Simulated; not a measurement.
# SnPtEu, r2SCAN: a self-consistent calculation at fixed positions

Program: an electronic-structure code (development build), plane waves with its own PAW datasets. The cell is a known structure type with other elements put in, at an estimated volume. It was generated, and needn't be a real material.

## Input

Lengths are in Å, energies in eV and positions fractional. Keys for the starting density, mixing and convergence are left out.

```yaml
crystal:
  lattice:
    - [0.0, 3.499182, 3.499182]
    - [3.499182, 0.0, 3.499182]
    - [3.499182, 3.499182, 0.0]
  atoms:
    - { symbol: Sn, position: [0.0, 0.0, 0.0] }
    - { symbol: Pt, position: [0.25, 0.25, 0.25] }
    - { symbol: Eu, position: [0.5, 0.5, 0.5] }
kpoints:
  mp_grid: { grid: [5, 5, 5], shift: [0.0, 0.0, 0.0] }
magnetization:
  spin_polarized: false
scf:
  occupations: { method: gaussian, width: 0.251 }
  lower_state_search: "off"
hamiltonian:
  pseudopotentials: { kind: paw }
  xc: r2scan
basis:
  ecutwfc: 500
```

## Result

- Free energy: -27350.5319 eV per cell, -9116.8440 eV per atom (its zero depends on the PAW datasets)
- Energy extrapolated to zero smearing: -27350.3386 eV per cell
- Valence electrons: 49
- k-points at the start of the run: 10
- Spin: not polarised

Electrons near each atom are the smooth valence density's integral over a sphere (radii in Å: Sn 1.40, Pt 1.40, Eu 1.40). The spheres may overlap, only waves up to 11 Å⁻¹ are summed, and the values aren't ionic charges.

| Atom | Electrons |
|---|---|
| Sn 1 | 12.14 |
| Pt 2 | 16.93 |
| Eu 3 | 14.67 |

Long-wave Fourier components of the smooth valence density, as the integral over the cell of the density times exp(-iG·r), in electrons:

| h k l | d, Å | Re | Im |
|---|---|---|---|
| 0 1 0 | 4.040 | -1.84 | -13.6 |
| 1 0 0 | 4.040 | -1.84 | -13.6 |
| 0 0 1 | 4.040 | -1.84 | -13.6 |
| 1 1 1 | 4.040 | -1.84 | 13.6 |
| 0 1 1 | 3.499 | 7.63 | 0.00 |
| 1 0 1 | 3.499 | 7.63 | 0.00 |
| 1 1 0 | 3.499 | 7.63 | 0.00 |
| 1 2 1 | 2.474 | 23.4 | 0.00 |
| 2 1 1 | 2.474 | 23.4 | 0.00 |
| 0 1 -1 | 2.474 | 23.4 | 0.00 |
| 1 0 -1 | 2.474 | 23.4 | 0.00 |
| 1 1 2 | 2.474 | 23.4 | 0.00 |
| 1 -1 0 | 2.474 | 23.4 | 0.00 |
| 0 1 2 | 2.110 | -0.86 | 6.88 |

A later search on this cell and these settings reached a state 107 meV per atom lower, so the state above isn't the ground state. Spin polarisation was switched off, and a magnetic state may lie much lower.
